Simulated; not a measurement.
# Y2Na2I4Cd, PBE: a self-consistent calculation at fixed positions

Program: an electronic-structure code (development build), plane waves with its own PAW datasets. The cell is a crystal's, with a point defect. It was generated, and needn't be a real material.

## Input

Lengths are in Å, energies in eV and positions fractional. Keys for the starting density, mixing and convergence are left out.

```yaml
crystal:
  lattice:
    - [7.058641, 4.082794, -0.012195]
    - [-2.333788, 4.049725, 0.013592]
    - [-2.364894, 1.358193, 7.806394]
  atoms:
    - { symbol: "Y", position: [0.276332, 0.287025, 0.498639] }
    - { symbol: "Y", position: [0.751829, 0.747621, 0.516419] }
    - { symbol: Na, position: [0.00229, 0.99786, 0.978723] }
    - { symbol: Na, position: [0.49415, 0.514029, 0.982314] }
    - { symbol: I, position: [0.131556, 0.608961, 0.717825] }
    - { symbol: I, position: [0.608248, 0.145244, 0.736089] }
    - { symbol: I, position: [0.360971, 0.853177, 0.281012] }
    - { symbol: I, position: [0.872642, 0.365086, 0.277531] }
    - { symbol: Cd, position: [0.472713, 0.642591, 0.655017] }
kpoints:
  mp_grid: { grid: [3, 4, 3], shift: [0.0, 0.5, 0.5] }
magnetization:
  spin_polarized: false
scf:
  occupations: { method: fermi_dirac }
  lower_state_search: "off"
hamiltonian:
  pseudopotentials: { kind: paw }
  xc: pbe
basis:
  ecutwfc: 420
```

## Result

- Free energy: -48977.2590 eV per cell, -5441.9177 eV per atom (its zero depends on the PAW datasets)
- Energy extrapolated to zero smearing: -48977.1375 eV per cell
- Valence electrons: 128
- k-points at the start of the run: 18
- Spin: not polarised

Electrons near each atom are the smooth valence density's integral over a sphere (radii in Å: Y 1.40, Na 1.40, I 1.40, Cd 1.40). The spheres may overlap, only waves up to 11 Å⁻¹ are summed, and the values aren't ionic charges.

| Atom | Electrons |
|---|---|
| Y 1 | 9.03 |
| Y 2 | 8.93 |
| Na 3 | 8.15 |
| Na 4 | 8.30 |
| I 5 | 15.15 |
| I 6 | 15.29 |
| I 7 | 15.16 |
| I 8 | 15.10 |
| Cd 9 | 19.36 |

Long-wave Fourier components of the smooth valence density, as its integral over the cell times exp(-iG·r), in electrons:

| h k l | d, Å | Re | Im |
|---|---|---|---|
| 1 0 0 | 8.029 | -20.7 | -5.94 |
| 0 0 1 | 7.797 | -23.1 | 18.6 |
| 1 0 -1 | 6.157 | 8.09 | 19.9 |
| 1 0 1 | 5.162 | 12.1 | -13.4 |
| 0 1 1 | 4.484 | 0.07 | -17.3 |
| 0 1 0 | 4.470 | -15.2 | 12.4 |
| 2 0 0 | 4.015 | 15.0 | 8.32 |
| 1 -1 -1 | 3.997 | 13.6 | -16.8 |
| 1 1 0 | 3.996 | 16.4 | -7.98 |
| 0 0 2 | 3.899 | -24.4 | -10.4 |
| 2 0 -1 | 3.854 | -23.4 | -23.1 |
| 1 1 1 | 3.838 | -18.8 | 10.2 |
| 1 -1 0 | 3.821 | -12.7 | 14.6 |
| 1 0 -2 | 3.776 | 7.83 | -11.1 |

This state isn't known to be the ground state.
